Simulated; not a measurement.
# Sb2Na2Ti2O, r2SCAN with spin-orbit coupling: a self-consistent calculation at fixed positions

Program: an electronic-structure code (development build), plane waves with its own PAW datasets. The cell is strained, with displaced atoms. It was generated, and needn't be a real material.

## Input

Lengths are in Å, energies in eV and positions fractional. Keys for the starting density, mixing and convergence are left out.

```yaml
crystal:
  lattice:
    - [-0.068809, 4.277463, 0.136273]
    - [4.061146, -0.068809, 0.041481]
    - [1.913469, 1.832643, -8.036466]
  atoms:
    - { symbol: Sb, position: [0.155804, 0.089927, 0.753217] }
    - { symbol: Sb, position: [0.858461, 0.93033, 0.251177] }
    - { symbol: Na, position: [0.337933, 0.326103, 0.365492] }
    - { symbol: Na, position: [0.670088, 0.71044, 0.635799] }
    - { symbol: Ti, position: [0.531422, 0.014435, 0.010105], spin: 1, spin_axis: [0.04036, 0.98931, 0.14012] }
    - { symbol: Ti, position: [0.980526, 0.491962, 0.027399], spin: 1, spin_axis: [0.04036, 0.98931, 0.14012] }
    - { symbol: O, position: [0.51795, 0.440455, 0.987303] }
kpoints:
  mp_grid: { grid: [4, 5, 3], shift: [0.0, 0.5, 0.5] }
magnetization:
  noncollinear: true
  spin_orbit: true
scf:
  occupations: { method: fermi_dirac }
hamiltonian:
  pseudopotentials: { kind: paw_fr }
  xc: r2scan
total_charge: -2
basis:
  ecutwfc: 500
```

## Result

- Free energy: -21514.1993 eV per cell, -3073.4570 eV per atom (its zero depends on the PAW datasets)
- Energy extrapolated to zero smearing: -21514.1515 eV per cell
- Valence electrons: 80
- k-points at the start of the run: 60
- Spin: spinor wavefunctions
- Total spin moment of the cell: about (0.1, 1.2, 0.2) μB

Electrons near each atom are the smooth valence density's integral over a sphere (radii in Å: Sb 1.40, Na 1.40, Ti 1.40, O 0.95). The spheres may overlap, only waves up to 11 Å⁻¹ are summed, and the values aren't ionic charges. The spin moments are the program's own, under a smooth weight round each atom that overlaps its neighbours', so an atom can show some of a neighbour's spin and they needn't add up to the total.

| Atom | Electrons | Spin moment (x, y, z), μB |
|---|---|---|
| Sb 1 | 13.47 | 0.00, 0.00, 0.00 |
| Sb 2 | 13.58 | 0.00, 0.01, 0.00 |
| Na 3 | 8.43 | 0.00, 0.02, 0.00 |
| Na 4 | 8.42 | 0.00, 0.01, 0.00 |
| Ti 5 | 11.88 | -0.01, -0.27, -0.04 |
| Ti 6 | 11.25 | 0.04, 1.05, 0.15 |
| O 7 | 5.89 | 0.00, 0.09, 0.01 |

Long-wave Fourier components of the smooth valence density, as its integral over the cell times exp(-iG·r), in electrons:

| h k l | d, Å | Re | Im |
|---|---|---|---|
| 0 0 1 | 8.111 | 16.7 | -2.08 |
| 1 0 0 | 4.197 | 1.00 | 3.09 |
| 1 0 1 | 4.063 | 8.50 | 1.15 |
| 0 0 2 | 4.056 | -1.77 | -2.78 |
| 0 1 0 | 3.958 | 9.30 | -3.73 |
| 0 1 1 | 3.917 | -0.83 | -2.53 |
| 1 0 -1 | 3.463 | -7.29 | 4.67 |
| 0 1 -1 | 3.281 | -0.68 | -4.34 |
| 1 0 2 | 3.248 | -2.89 | 0.94 |
| 0 1 2 | 3.212 | -7.10 | -1.94 |
| 1 -1 0 | 2.993 | 18.5 | -0.37 |
| 1 1 1 | 2.893 | 20.2 | 0.01 |
| 1 -1 -1 | 2.835 | -24.1 | -4.64 |
| 1 -1 1 | 2.781 | -12.6 | -0.66 |

This state isn't known to be the ground state.
